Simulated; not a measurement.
# I2O4Sr2Bi2, a composed functional: a self-consistent calculation at fixed positions

Program: an electronic-structure code (development build), plane waves with its own PAW datasets. The cell is strained, with displaced atoms. It was generated, and needn't be a real material.

## Input

Lengths are in Å, energies in eV and positions fractional. Keys for the starting density, mixing and convergence are left out.

```yaml
crystal:
  lattice:
    - [5.970118, -0.087662, -0.026837]
    - [3.08608, -6.696673, 0.004656]
    - [0.026215, 0.015321, -5.661943]
  atoms:
    - { symbol: I, position: [0.753038, 0.536109, 0.751838] }
    - { symbol: I, position: [0.270627, 0.500994, 0.254844] }
    - { symbol: O, position: [0.221899, 0.992066, 0.003011] }
    - { symbol: O, position: [0.736875, 0.995419, 0.501746] }
    - { symbol: O, position: [0.738926, 0.008539, 0.998045] }
    - { symbol: O, position: [0.246495, 0.99806, 0.510984] }
    - { symbol: Sr, position: [0.393049, 0.198365, 0.741276] }
    - { symbol: Sr, position: [0.593431, 0.810714, 0.246206] }
    - { symbol: Bi, position: [0.080035, 0.849661, 0.765245] }
    - { symbol: Bi, position: [0.928144, 0.148812, 0.251954] }
kpoints:
  mp_grid: { grid: [4, 3, 3], shift: [0.5, 0.5, 0.5] }
magnetization:
  spin_polarized: false
scf:
  occupations: { method: cold, width: 0.0796 }
  lower_state_search: "off"
hamiltonian:
  pseudopotentials: { kind: paw }
  xc: { exchange: { b88: 0.48, pbe: 0.52 }, correlation: lda }
total_charge: 1
basis:
  ecutwfc: 420
```

## Result

- Free energy: -49706.7391 eV per cell, -4970.6739 eV per atom (its zero depends on the PAW datasets)
- Energy extrapolated to zero smearing: -49706.7422 eV per cell
- Valence electrons: 107
- k-points at the start of the run: 18
- Spin: not polarised

Electrons near each atom are the smooth valence density's integral over a sphere (radii in Å: I 1.40, O 0.95, Sr 1.40, Bi 1.40). The spheres may overlap, only waves up to 11 Å⁻¹ are summed, and the values aren't ionic charges.

| Atom | Electrons |
|---|---|
| I 1 | 15.13 |
| I 2 | 15.12 |
| O 3 | 5.73 |
| O 4 | 5.61 |
| O 5 | 5.64 |
| O 6 | 5.66 |
| Sr 7 | 8.10 |
| Sr 8 | 8.12 |
| Bi 9 | 12.69 |
| Bi 10 | 12.66 |

Long-wave Fourier components of the smooth valence density, as its integral over the cell times exp(-iG·r), in electrons:

| h k l | d, Å | Re | Im |
|---|---|---|---|
| 0 1 0 | 6.651 | 13.9 | 3.63 |
| 0 0 1 | 5.662 | 0.46 | 0.35 |
| 1 1 0 | 5.507 | 7.79 | -0.18 |
| 1 0 0 | 5.385 | 7.43 | -0.79 |
| 0 1 -1 | 4.323 | 8.16 | 0.93 |
| 0 1 1 | 4.299 | -6.81 | 1.43 |
| 1 1 1 | 3.960 | 11.1 | -4.84 |
| 1 1 -1 | 3.935 | -6.56 | 4.53 |
| 1 0 1 | 3.923 | -6.50 | 2.27 |
| 1 0 -1 | 3.881 | 9.97 | -1.48 |
| 1 2 0 | 3.611 | 10.3 | -1.11 |
| 1 -1 0 | 3.509 | 9.17 | 0.33 |
| 0 2 0 | 3.325 | 26.8 | -4.20 |
| 1 2 1 | 3.046 | -42.2 | 7.57 |

This state isn't known to be the ground state.
